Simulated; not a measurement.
# Ag2Sm2, PBE +U: a self-consistent calculation at fixed positions

Program: an electronic-structure code (development build), plane waves with its own PAW datasets. The cell matches entry 1509544 of the Crystallography Open Database, at 0.990 times its volume per atom.

## Input

Lengths are in Å, energies in eV and positions fractional. Keys for the starting density, mixing and convergence are left out.

```yaml
crystal:
  lattice:
    - [3.66023881, 3.66023881, 0.0]
    - [0.0, 3.66023881, 3.66023881]
    - [3.66023881, 0.0, 3.66023881]
  atoms:
    - { symbol: Ag, position: [0.0, 0.0, 0.0] }
    - { symbol: Ag, position: [0.5, 0.5, 0.5] }
    - { symbol: Sm, position: [0.25, 0.25, 0.25] }
    - { symbol: Sm, position: [0.75, 0.75, 0.75] }
kpoints:
  mp_grid: { grid: [4, 4, 4], shift: [0.0, 0.0, 0.0] }
magnetization:
  spin_polarized: true
scf:
  occupations: { method: cold, width: 0.1033 }
hamiltonian:
  pseudopotentials: { kind: paw }
  xc: pbe
  hubbard:
    projectors: all-electron-ortho-atomic
    sites: [{ species: Sm, l: f, u_eff: 6.79 }]
basis:
  ecutwfc: 420
```

## Result

- Free energy: -31669.8136 eV per cell, -7917.4534 eV per atom (its zero depends on the PAW datasets)
- Energy extrapolated to zero smearing: -31669.8107 eV per cell
- Valence electrons: 70
- k-points at the start of the run: 36 (the crystal's symmetry wasn't imposed)
- Spin: collinear
- Total spin moment of the cell: about 12.6 μB

Electrons near each atom are the smooth valence density's integral over a sphere (radii in Å: Ag 1.40, Sm 1.40). The spheres may overlap, only waves up to 11 Å⁻¹ are summed, and the values aren't ionic charges. The spin moments are the program's own, from other spheres that don't overlap.

| Atom | Electrons | Spin moment, μB |
|---|---|---|
| Ag 1 | 18.13 | 0.05 |
| Ag 2 | 18.13 | 0.05 |
| Sm 3 | 13.89 | 5.95 |
| Sm 4 | 13.89 | 5.95 |

Long-wave Fourier components of the smooth valence density, as its integral over the cell times exp(-iG·r), in electrons:

| h k l | d, Å | Re | Im |
|---|---|---|---|
| 1 0 1 | 3.660 | 7.84 | 0.00 |
| 1 1 0 | 3.660 | 7.85 | 0.00 |
| 0 1 1 | 3.660 | 7.85 | 0.00 |
| 0 1 -1 | 2.588 | 37.5 | 0.00 |
| 1 0 -1 | 2.588 | 37.5 | 0.00 |
| 1 1 2 | 2.588 | 37.5 | 0.00 |
| 1 2 1 | 2.588 | 37.5 | 0.00 |
| 1 -1 0 | 2.588 | 37.5 | 0.00 |
| 2 1 1 | 2.588 | 37.5 | 0.00 |
| 0 0 2 | 2.113 | 6.12 | 0.00 |
| 0 2 0 | 2.113 | 6.12 | 0.00 |
| 2 0 0 | 2.113 | 6.12 | 0.00 |
| 2 2 2 | 2.113 | 6.12 | 0.00 |
| 2 0 2 | 1.830 | 23.4 | 0.00 |

This state isn't known to be the ground state. An open f shell has many self-consistent states, and a run often ends in a higher one.
